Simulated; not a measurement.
# In2Na2, a composed functional: a self-consistent calculation at fixed positions

Program: an electronic-structure code (development build), plane waves with its own PAW datasets. The cell is strained, with displaced atoms. It was generated, and needn't be a real material.

## Input

Lengths are in Å, energies in eV and positions fractional. Keys for the starting density, mixing and convergence are left out.

```yaml
crystal:
  lattice:
    - [-0.009206, 3.553118, 3.558266]
    - [3.546898, -0.011781, 3.560841]
    - [3.564838, 3.573633, -0.029721]
  atoms:
    - { symbol: In, position: [0.006162, 0.995538, 0.06356] }
    - { symbol: In, position: [0.190311, 0.253527, 0.251244] }
    - { symbol: Na, position: [0.432705, 0.559209, 0.508502] }
    - { symbol: Na, position: [0.671571, 0.741427, 0.818285] }
kpoints:
  mp_grid: { grid: [3, 3, 3], shift: [0, 0, 0] }
magnetization:
  spin_polarized: false
scf:
  occupations: { method: cold, width: 0.0181 }
hamiltonian:
  pseudopotentials: { kind: paw }
  xc:
    exchange: pbe
    correlation: pbe
    exx: { coeff: 0.472, omega: 0.243 }
basis:
  ecutwfc: 420
```

## Result

The hybrid ran on the mesh above. Its free energy and density were then corrected to a 5×5×4 mesh, by adding the change that a PBE run showed between the two meshes.

- Free energy: -14183.7342 eV per cell, -3545.9336 eV per atom (its zero depends on the PAW datasets)
- Valence electrons: 44
- k-points at the start of the run: 14
- Spin: not polarised

Electrons near each atom are the smooth valence density's integral over a sphere (radii in Å: In 1.40, Na 1.40). The spheres may overlap, only waves up to 11 Å⁻¹ are summed, and the values aren't ionic charges.

| Atom | Electrons |
|---|---|
| In 1 | 11.53 |
| In 2 | 11.53 |
| Na 3 | 8.38 |
| Na 4 | 8.38 |

Long-wave Fourier components of the smooth valence density, as its integral over the cell times exp(-iG·r), in electrons:

| h k l | d, Å | Re | Im |
|---|---|---|---|
| 0 0 1 | 4.146 | 4.41 | -6.15 |
| 0 1 0 | 4.119 | 1.99 | 0.87 |
| 1 0 0 | 4.115 | 2.73 | -5.77 |
| 1 1 1 | 4.101 | -1.02 | -2.16 |
| 1 1 0 | 3.574 | 1.57 | -6.42 |
| 1 0 1 | 3.569 | -0.75 | -4.66 |
| 0 1 1 | 3.560 | -0.71 | -3.19 |
| 0 1 -1 | 2.537 | 23.4 | 3.52 |
| 1 0 -1 | 2.532 | 21.1 | 12.3 |
| 1 1 2 | 2.524 | 22.3 | -4.73 |
| 1 -1 0 | 2.518 | 21.9 | 8.94 |
| 2 1 1 | 2.514 | 20.9 | 7.38 |
| 1 2 1 | 2.513 | 23.6 | -1.52 |
| 1 1 -1 | 2.165 | -3.53 | -0.35 |

This state isn't known to be the ground state.
